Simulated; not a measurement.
# Re2Ga2Si2, PBE with spin-orbit coupling: a self-consistent calculation at fixed positions

Program: an electronic-structure code (development build), plane waves with its own PAW datasets. The cell is strained, with displaced atoms. It was generated, and needn't be a real material.

## Input

Lengths are in Å, energies in eV and positions fractional. Keys for the starting density, mixing and convergence are left out.

```yaml
crystal:
  lattice:
    - [3.236572, -0.040906, 0.095095]
    - [-0.040906, 3.276906, 0.057029]
    - [0.239777, 0.143795, 8.178878]
  atoms:
    - { symbol: Re, position: [0.727547, 0.750631, 0.739516] }
    - { symbol: Re, position: [0.263489, 0.2465, 0.267527] }
    - { symbol: Ga, position: [0.249434, 0.253501, 0.914262] }
    - { symbol: Ga, position: [0.747643, 0.761955, 0.087608] }
    - { symbol: Si, position: [0.740736, 0.745145, 0.404868] }
    - { symbol: Si, position: [0.22731, 0.257188, 0.576473] }
kpoints:
  mp_grid: { grid: [6, 6, 3], shift: [0.0, 0.0, 0.5] }
magnetization:
  noncollinear: true
  spin_orbit: true
scf:
  occupations: { method: fermi_dirac }
hamiltonian:
  pseudopotentials: { kind: paw_fr }
  xc: pbe
basis:
  ecutwfc: 420
```

## Result

- Free energy: -30628.8268 eV per cell, -5104.8045 eV per atom (its zero depends on the PAW datasets)
- Energy extrapolated to zero smearing: -30628.8182 eV per cell
- Valence electrons: 64
- k-points at the start of the run: 56
- Spin: spinor wavefunctions, with every site's spin moment under 0.01 μB

Electrons near each atom are the smooth valence density's integral over a sphere (radii in Å: Re 1.40, Ga 1.40, Si 1.40). The spheres may overlap, only waves up to 11 Å⁻¹ are summed, and the values aren't ionic charges.

| Atom | Electrons |
|---|---|
| Re 1 | 13.67 |
| Re 2 | 13.83 |
| Ga 3 | 12.37 |
| Ga 4 | 12.37 |
| Si 5 | 3.82 |
| Si 6 | 3.67 |

Long-wave Fourier components of the smooth valence density, as its integral over the cell times exp(-iG·r), in electrons:

| h k l | d, Å | Re | Im |
|---|---|---|---|
| 0 0 1 | 8.164 | 12.7 | -0.39 |
| 0 0 2 | 4.082 | -9.41 | 1.07 |
| 0 1 0 | 3.275 | 0.65 | -0.04 |
| 1 0 0 | 3.232 | -2.03 | -0.06 |
| 0 1 1 | 3.078 | -5.75 | -0.26 |
| 1 0 1 | 3.068 | -6.08 | 0.12 |
| 0 1 -1 | 3.002 | 6.41 | 0.98 |
| 1 0 -1 | 2.946 | 5.61 | 0.62 |
| 0 0 3 | 2.721 | 2.90 | -0.23 |
| 1 0 2 | 2.610 | 17.7 | -0.35 |
| 0 1 2 | 2.600 | 16.1 | -1.10 |
| 0 1 -2 | 2.510 | -15.8 | 0.29 |
| 1 0 -2 | 2.464 | -14.3 | -0.35 |
| 1 -1 0 | 2.331 | 27.9 | 1.19 |

This state isn't known to be the ground state.
